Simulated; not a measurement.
# Sr2H2Ge2Ga2, a composed functional: a self-consistent calculation at fixed positions

Program: an electronic-structure code (development build), plane waves with its own PAW datasets. The cell is strained, with displaced atoms. It was generated, and needn't be a real material.

## Input

Lengths are in Å, energies in eV and positions fractional. Keys for the starting density, mixing and convergence are left out.

```yaml
crystal:
  lattice:
    - [6.357263, 3.419372, -0.01608]
    - [-2.082697, 3.356342, -0.010854]
    - [-0.003075, -0.016526, 4.994735]
  atoms:
    - { symbol: Sr, position: [0.001892, 0.00502, 0.048398] }
    - { symbol: Sr, position: [0.512194, 0.53865, 0.993161] }
    - { symbol: H, position: [0.34499, 0.062828, 0.949885] }
    - { symbol: H, position: [0.842453, 0.479234, 0.93436] }
    - { symbol: Ge, position: [0.184865, 0.466962, 0.426812] }
    - { symbol: Ge, position: [0.63574, 0.947868, 0.404297] }
    - { symbol: Ga, position: [0.355064, 0.020843, 0.536113] }
    - { symbol: Ga, position: [0.844692, 0.505644, 0.513472] }
kpoints:
  mp_grid: { grid: [3, 5, 4], shift: [0.0, 0.0, 0.5] }
magnetization:
  spin_polarized: false
scf:
  occupations: { method: fermi_dirac, width: 0.0861 }
  lower_state_search: "off"
hamiltonian:
  pseudopotentials: { kind: paw }
  xc: { exchange: { rpw86: 0.89, pbe: 0.11 }, correlation: pbesol }
basis:
  ecutwfc: 420
```

## Result

- Free energy: -23492.7828 eV per cell, -2936.5979 eV per atom (its zero depends on the PAW datasets)
- Energy extrapolated to zero smearing: -23492.7743 eV per cell
- Valence electrons: 76
- k-points at the start of the run: 30
- Spin: not polarised

Electrons near each atom are the smooth valence density's integral over a sphere (radii in Å: Sr 1.40, H 0.66, Ge 1.40, Ga 1.40). The spheres may overlap, only waves up to 11 Å⁻¹ are summed, and the values aren't ionic charges.

| Atom | Electrons |
|---|---|
| Sr 1 | 8.14 |
| Sr 2 | 8.18 |
| H 3 | 0.68 |
| H 4 | 0.68 |
| Ge 5 | 13.26 |
| Ge 6 | 13.38 |
| Ga 7 | 12.49 |
| Ga 8 | 12.13 |

Long-wave Fourier components of the smooth valence density, as its integral over the cell times exp(-iG·r), in electrons:

| h k l | d, Å | Re | Im |
|---|---|---|---|
| 1 0 0 | 7.205 | -4.03 | -1.14 |
| 0 0 1 | 4.995 | -27.0 | -9.98 |
| 1 0 -1 | 4.114 | 0.94 | 2.94 |
| 1 0 1 | 4.096 | 3.43 | 1.19 |
| 0 1 0 | 3.942 | -0.34 | 1.13 |
| 2 0 0 | 3.602 | -4.50 | 0.94 |
| 1 -1 0 | 3.552 | -6.23 | 3.02 |
| 1 1 0 | 3.372 | -18.4 | -3.96 |
| 0 1 -1 | 3.103 | -0.09 | 2.15 |
| 0 1 1 | 3.086 | 2.27 | -0.78 |
| 2 0 -1 | 2.928 | 32.4 | -3.66 |
| 2 0 1 | 2.915 | 8.88 | -0.57 |
| 1 -1 1 | 2.898 | 33.9 | -0.89 |
| 1 -1 -1 | 2.891 | 9.79 | -1.17 |

This state isn't known to be the ground state.
